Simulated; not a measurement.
# Br6Tl2, PBE: a self-consistent calculation at fixed positions

Program: an electronic-structure code (development build), plane waves with its own PAW datasets. The cell is a known structure type with other elements put in, then strained and with its atoms displaced. It was generated, and needn't be a real material.

## Input

Lengths are in Å, energies in eV and positions fractional. Keys for the starting density, mixing and convergence are left out.

```yaml
crystal:
  lattice:
    - [3.348462, 5.938904, 0.143605]
    - [3.638709, -6.106848, -0.042206]
    - [2.241717, -0.151073, -6.152531]
  atoms:
    - { symbol: Br, position: [0.245068, 0.215124, 0.785547] }
    - { symbol: Br, position: [0.793963, 0.76252, 0.205029] }
    - { symbol: Br, position: [0.956815, 0.558221, 0.743224] }
    - { symbol: Br, position: [0.387695, 0.044459, 0.242802] }
    - { symbol: Br, position: [0.045862, 0.404057, 0.256299] }
    - { symbol: Br, position: [0.618781, 0.956078, 0.738187] }
    - { symbol: Tl, position: [0.205736, 0.837412, 0.986191] }
    - { symbol: Tl, position: [0.833584, 0.178404, 0.99102] }
kpoints:
  mp_grid: { grid: [3, 3, 3], shift: [0.0, 0.0, 0.5] }
magnetization:
  spin_polarized: false
scf:
  occupations: { method: fermi_dirac, width: 0.0661 }
  lower_state_search: "off"
hamiltonian:
  pseudopotentials: { kind: paw }
  xc: pbe
basis:
  ecutwfc: 420
```

## Result

- Free energy: -39589.9436 eV per cell, -4948.7430 eV per atom (its zero depends on the PAW datasets)
- Energy extrapolated to zero smearing: -39589.9436 eV per cell
- Valence electrons: 68
- k-points at the start of the run: 14
- Spin: not polarised

Electrons near each atom are the smooth valence density's integral over a sphere (radii in Å: Br 1.40, Tl 1.40). The spheres may overlap, only waves up to 11 Å⁻¹ are summed, and the values aren't ionic charges.

| Atom | Electrons |
|---|---|
| Br 1 | 6.10 |
| Br 2 | 6.05 |
| Br 3 | 6.10 |
| Br 4 | 6.11 |
| Br 5 | 6.05 |
| Br 6 | 6.08 |
| Tl 7 | 11.31 |
| Tl 8 | 11.28 |

Long-wave Fourier components of the smooth valence density, as its integral over the cell times exp(-iG·r), in electrons:

| h k l | d, Å | Re | Im |
|---|---|---|---|
| 0 0 1 | 6.182 | 23.8 | 1.56 |
| 1 -1 0 | 6.015 | -16.1 | -0.07 |
| 0 1 0 | 5.871 | 12.6 | -1.58 |
| 1 0 0 | 5.701 | 12.1 | -1.13 |
| 0 1 1 | 5.113 | 12.2 | 0.54 |
| 1 0 1 | 4.896 | 8.19 | -1.59 |
| 1 -1 -1 | 4.381 | -7.47 | 1.33 |
| 1 -1 1 | 4.244 | -9.87 | -1.45 |
| 0 1 -1 | 3.724 | 6.81 | -0.93 |
| 1 0 -1 | 3.723 | 6.12 | -0.54 |
| 1 -2 0 | 3.481 | -14.3 | -0.44 |
| 1 1 1 | 3.411 | 11.6 | -1.81 |
| 2 -1 0 | 3.375 | -17.9 | 3.07 |
| 1 -2 -1 | 3.332 | 4.26 | -2.63 |

This state isn't known to be the ground state.
